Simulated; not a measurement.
# LuFe2O4, r2SCAN +U: a self-consistent calculation at fixed positions

Program: an electronic-structure code (development build), plane waves with its own PAW datasets. The cell matches entry 9007824 of the Crystallography Open Database, at 1.017 times its volume per atom.

## Input

Lengths are in Å, energies in eV and positions fractional. Keys for the starting density, mixing and convergence are left out.

```yaml
crystal:
  lattice:
    - [1.72994569, 0.99878896, 8.47391816]
    - [-1.72994569, 0.99878896, 8.47391816]
    - [0.0, -1.99756787, 8.47391816]
  atoms:
    - { symbol: Lu, position: [0.0, 0.0, 0.0] }
    - { symbol: Fe, position: [0.21518, 0.21518, 0.21518], spin: 4.0 }
    - { symbol: Fe, position: [0.78482, 0.78482, 0.78482], spin: 4.0 }
    - { symbol: O, position: [0.1281, 0.1281, 0.1281] }
    - { symbol: O, position: [0.8719, 0.8719, 0.8719] }
    - { symbol: O, position: [0.2926, 0.2926, 0.2926] }
    - { symbol: O, position: [0.7074, 0.7074, 0.7074] }
kpoints:
  mp_grid: { grid: [6, 6, 6], shift: [0.5, 0.5, 0.5] }
magnetization:
  spin_polarized: true
scf:
  occupations: { method: fermi_dirac }
hamiltonian:
  pseudopotentials: { kind: paw }
  xc: r2scan
  hubbard:
    projectors: all-electron-ortho-atomic
    sites: [{ species: Fe, l: d, u_eff: 1.4 }]
basis:
  ecutwfc: 500
```

## Result

- Free energy: -25994.6968 eV per cell, -3713.5281 eV per atom (its zero depends on the PAW datasets)
- Energy extrapolated to zero smearing: -25994.6763 eV per cell
- Valence electrons: 81
- k-points at the start of the run: 108 (the crystal's symmetry wasn't imposed)
- Spin: collinear
- Total spin moment of the cell: about 9.0 μB

Electrons near each atom are the smooth valence density's integral over a sphere (radii in Å: Lu 1.40, Fe 1.40, O 0.95). The spheres may overlap, only waves up to 11 Å⁻¹ are summed, and the values aren't ionic charges. The spin moments are the program's own, from other spheres that don't overlap.

| Atom | Electrons | Spin moment, μB |
|---|---|---|
| Lu 1 | 23.05 | 0.01 |
| Fe 2 | 15.57 | 3.67 |
| Fe 3 | 15.57 | 3.67 |
| O 4 | 5.74 | 0.32 |
| O 5 | 5.74 | 0.32 |
| O 6 | 5.79 | 0.10 |
| O 7 | 5.79 | 0.10 |

Long-wave Fourier components of the smooth valence density, as its integral over the cell times exp(-iG·r), in electrons:

| h k l | d, Å | Re | Im |
|---|---|---|---|
| 1 1 1 | 8.474 | 4.75 | 0.00 |
| 2 2 2 | 4.237 | 15.1 | 0.00 |
| 0 0 1 | 2.976 | 25.8 | 0.00 |
| 0 1 0 | 2.976 | 25.9 | 0.00 |
| 1 0 0 | 2.976 | 25.9 | 0.00 |
| 1 1 0 | 2.916 | -11.2 | 0.00 |
| 1 0 1 | 2.916 | -11.2 | 0.00 |
| 0 1 1 | 2.916 | -11.2 | 0.00 |
| 3 3 3 | 2.825 | 35.9 | 0.00 |
| 1 1 2 | 2.710 | 25.4 | 0.00 |
| 2 1 1 | 2.710 | 25.4 | 0.00 |
| 1 2 1 | 2.710 | 25.4 | 0.00 |
| 2 2 1 | 2.581 | 20.8 | 0.00 |
| 2 1 2 | 2.581 | 20.8 | 0.00 |

This state isn't known to be the ground state.
